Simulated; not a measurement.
# Fe2Ta, PBE: a self-consistent calculation at fixed positions

Program: an electronic-structure code (development build), plane waves with its own PAW datasets. The cell is a known structure type with other elements put in, at an estimated volume. It was generated, and needn't be a real material.

## Input

Lengths are in Å, energies in eV and positions fractional. Keys for the starting density, mixing and convergence are left out.

```yaml
crystal:
  lattice:
    - [0.0, 0.0, 3.60327]
    - [2.753317, 0.0, 0.0]
    - [1.376658, 3.991644, -1.801635]
  atoms:
    - { symbol: Fe, position: [0.339, 0.661, 0.678], spin: 4, spin_axis: [0.29988, 0.86951, -0.39246] }
    - { symbol: Fe, position: [0.661, 0.339, 0.322], spin: -4, spin_axis: [0.29988, 0.86951, -0.39246] }
    - { symbol: Ta, position: [0.0, 0.0, 0.0] }
kpoints:
  mp_grid: { grid: [6, 7, 5], shift: [0.5, 0.0, 0.0] }
magnetization:
  noncollinear: true
  spin_orbit: false
scf:
  occupations: { method: fermi_dirac, width: 0.066 }
hamiltonian:
  pseudopotentials: { kind: paw }
  xc: pbe
basis:
  ecutwfc: 420
```

## Result

- Free energy: -18892.9338 eV per cell, -6297.6446 eV per atom (its zero depends on the PAW datasets)
- Energy extrapolated to zero smearing: -18892.9066 eV per cell
- Valence electrons: 45
- k-points at the start of the run: 210 (the crystal's symmetry wasn't imposed)
- Spin: spinor wavefunctions
- Total spin moment of the cell: about (-1.0, -3.0, 1.3) μB

Electrons near each atom are the smooth valence density's integral over a sphere (radii in Å: Fe 1.40, Ta 1.40). The spheres may overlap, only waves up to 11 Å⁻¹ are summed, and the values aren't ionic charges. The spin moments are the program's own, under a smooth weight round each atom that overlaps its neighbours', so an atom can show some of a neighbour's spin and they needn't add up to the total.

| Atom | Electrons | Spin moment (x, y, z), μB |
|---|---|---|
| Fe 1 | 16.03 | -0.54, -1.55, 0.70 |
| Fe 2 | 16.03 | -0.54, -1.55, 0.70 |
| Ta 3 | 11.59 | 0.06, 0.16, -0.07 |

Long-wave Fourier components of the smooth valence density, as the integral over the cell of the density times exp(-iG·r), in electrons:

| h k l | d, Å | Re | Im |
|---|---|---|---|
| 0 0 1 | 3.992 | -2.77 | 0.00 |
| 1 0 0 | 3.284 | -5.50 | 0.00 |
| 1 0 -1 | 3.284 | -5.50 | 0.00 |
| 0 1 0 | 2.603 | -5.68 | 0.00 |
| 0 1 1 | 2.603 | -5.68 | 0.00 |
| 1 1 0 | 2.188 | 22.2 | 0.00 |
| 1 -1 -1 | 2.188 | 22.3 | 0.00 |
| 1 0 1 | 2.141 | 21.6 | 0.00 |
| 1 0 -2 | 2.141 | 21.6 | 0.00 |
| 0 0 2 | 1.996 | -6.89 | 0.00 |
| 1 1 -1 | 1.919 | -3.83 | 0.00 |
| 1 -1 0 | 1.919 | -3.83 | 0.00 |
| 1 1 1 | 1.919 | -3.83 | 0.00 |
| 1 -1 -2 | 1.919 | -3.83 | 0.00 |

This state isn't known to be the ground state.
